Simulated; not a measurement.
# O4Ho4I4, PBE +U: a self-consistent calculation at fixed positions

Program: an electronic-structure code (development build), plane waves with its own PAW datasets. The cell is a known structure type with other elements put in, at an estimated volume. It was generated, and needn't be a real material.

## Input

Lengths are in Å, energies in eV and positions fractional. Keys for the starting density, mixing and convergence are left out.

```yaml
crystal:
  lattice:
    - [4.18493719, 0.0, 0.0]
    - [0.0, 4.18493719, 0.0]
    - [0.0, 0.0, 18.99389189]
  atoms:
    - { symbol: O, position: [0.0, 0.0, 0.0], spin: 0.0 }
    - { symbol: O, position: [0.0, 0.0, 0.5], spin: 0.0 }
    - { symbol: O, position: [0.5, 0.5, 0.0], spin: 0.0 }
    - { symbol: O, position: [0.5, 0.5, 0.5], spin: 0.0 }
    - { symbol: Ho, position: [0.0, 0.5, 0.06555], spin: 4.0 }
    - { symbol: Ho, position: [0.0, 0.5, 0.56555], spin: -4.0 }
    - { symbol: Ho, position: [0.5, 0.0, 0.43445], spin: 4.0 }
    - { symbol: Ho, position: [0.5, 0.0, 0.93445], spin: -4.0 }
    - { symbol: I, position: [0.0, 0.5, 0.33495], spin: 0.0 }
    - { symbol: I, position: [0.0, 0.5, 0.83495], spin: 0.0 }
    - { symbol: I, position: [0.5, 0.0, 0.16505], spin: 0.0 }
    - { symbol: I, position: [0.5, 0.0, 0.66505], spin: 0.0 }
kpoints:
  mp_grid: { grid: [4, 4, 1], shift: [0.0, 0.0, 0.0] }
magnetization:
  spin_polarized: true
scf:
  occupations: { method: fermi_dirac }
hamiltonian:
  pseudopotentials: { kind: paw }
  xc: pbe
  hubbard:
    projectors: all-electron-ortho-atomic
    sites: [{ species: Ho, l: f, u: 5.81, j: 0.74 }]
basis:
  ecutwfc: 420
```

## Result

- Free energy: -77619.7394 eV per cell, -6468.3116 eV per atom (its zero depends on the PAW datasets)
- Energy extrapolated to zero smearing: -77619.7394 eV per cell
- Valence electrons: 176
- k-points at the start of the run: 10 (the crystal's symmetry wasn't imposed)
- Spin: collinear
- Total spin moment of the cell: about 0.0 μB

Electrons near each atom are the smooth valence density's integral over a sphere (radii in Å: O 0.95, Ho 1.40, I 1.40). The spheres may overlap, only waves up to 11 Å⁻¹ are summed, and the values aren't ionic charges. The spin moments are the program's own, from other spheres that don't overlap.

| Atom | Electrons | Spin moment, μB |
|---|---|---|
| O 1 | 5.61 | 0.00 |
| O 2 | 5.61 | 0.00 |
| O 3 | 5.61 | 0.00 |
| O 4 | 5.61 | 0.00 |
| Ho 5 | 18.54 | 3.97 |
| Ho 6 | 18.54 | -3.97 |
| Ho 7 | 18.54 | 3.97 |
| Ho 8 | 18.54 | -3.97 |
| I 9 | 15.10 | -0.01 |
| I 10 | 15.10 | 0.01 |
| I 11 | 15.10 | -0.01 |
| I 12 | 15.10 | 0.01 |

Long-wave Fourier components of the smooth valence density, as its integral over the cell times exp(-iG·r), in electrons:

| h k l | d, Å | Re | Im |
|---|---|---|---|
| 0 0 2 | 9.497 | 46.2 | 0.00 |
| 0 0 4 | 4.748 | -11.8 | 0.00 |
| 0 1 2 | 3.830 | 0.00 | 2.27 |
| 0 1 -2 | 3.830 | 0.00 | -2.27 |
| 1 0 2 | 3.830 | 0.00 | -2.27 |
| 1 0 -2 | 3.830 | 0.00 | 2.27 |
| 0 0 6 | 3.166 | 17.6 | 0.00 |
| 0 1 4 | 3.140 | 0.00 | 90.4 |
| 0 1 -4 | 3.140 | 0.00 | -90.4 |
| 1 0 4 | 3.140 | 0.00 | -90.4 |
| 1 0 -4 | 3.140 | 0.00 | 90.4 |
| 1 1 0 | 2.959 | -74.6 | 0.00 |
| 1 -1 0 | 2.959 | -74.6 | 0.00 |
| 1 1 2 | 2.825 | 1.08 | 0.00 |

This state isn't known to be the ground state. An open f shell has many self-consistent states, and a run often ends in a higher one.
